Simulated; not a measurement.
# In2N2Te2, PBE: a self-consistent calculation at fixed positions

Program: an electronic-structure code (development build), plane waves with its own PAW datasets. The cell is a known structure type with other elements put in, at an estimated volume. It was generated, and needn't be a real material.

## Input

Lengths are in Å, energies in eV and positions fractional. Keys for the starting density, mixing and convergence are left out.

```yaml
crystal:
  lattice:
    - [3.924346, 0.0, 0.0]
    - [0.0, 3.924346, 0.0]
    - [0.0, 0.0, 7.509439]
  atoms:
    - { symbol: In, position: [0.5, 0.0, 0.155] }
    - { symbol: In, position: [0.0, 0.5, 0.845] }
    - { symbol: "N", position: [0.0, 0.0, 0.0] }
    - { symbol: "N", position: [0.5, 0.5, 0.0] }
    - { symbol: Te, position: [0.5, 0.0, 0.631] }
    - { symbol: Te, position: [0.0, 0.5, 0.369] }
kpoints:
  mp_grid: { grid: [5, 5, 3], shift: [0.0, 0.0, 0.5] }
magnetization:
  spin_polarized: false
scf:
  occupations: { method: fermi_dirac }
  lower_state_search: "off"
hamiltonian:
  pseudopotentials: { kind: paw }
  xc: pbe
basis:
  ecutwfc: 420
```

## Result

- Free energy: -25918.6266 eV per cell, -4319.7711 eV per atom (its zero depends on the PAW datasets)
- Energy extrapolated to zero smearing: -25918.5348 eV per cell
- Valence electrons: 68
- k-points at the start of the run: 12
- Spin: not polarised

Electrons near each atom are the smooth valence density's integral over a sphere (radii in Å: In 1.40, N 1.02, Te 1.40). The spheres may overlap, only waves up to 11 Å⁻¹ are summed, and the values aren't ionic charges.

| Atom | Electrons |
|---|---|
| In 1 | 11.48 |
| In 2 | 11.48 |
| N 3 | 4.63 |
| N 4 | 4.63 |
| Te 5 | 13.96 |
| Te 6 | 13.96 |

Long-wave Fourier components of the smooth valence density, as its integral over the cell times exp(-iG·r), in electrons:

| h k l | d, Å | Re | Im |
|---|---|---|---|
| 0 0 1 | 7.509 | 2.96 | 0.00 |
| 0 0 2 | 3.755 | -0.29 | 0.00 |
| 0 1 1 | 3.478 | 0.00 | 1.43 |
| 0 1 -1 | 3.478 | 0.00 | -1.43 |
| 1 0 1 | 3.478 | 0.00 | -1.43 |
| 1 0 -1 | 3.478 | 0.00 | 1.43 |
| 1 1 0 | 2.775 | -25.0 | 0.00 |
| 1 -1 0 | 2.775 | -25.0 | 0.00 |
| 0 1 2 | 2.713 | 0.00 | -29.8 |
| 0 1 -2 | 2.713 | 0.00 | 29.8 |
| 1 0 2 | 2.713 | 0.00 | 29.8 |
| 1 0 -2 | 2.713 | 0.00 | -29.8 |
| 1 1 1 | 2.603 | 9.63 | 0.00 |
| 1 1 -1 | 2.603 | 9.63 | 0.00 |

This state isn't known to be the ground state.
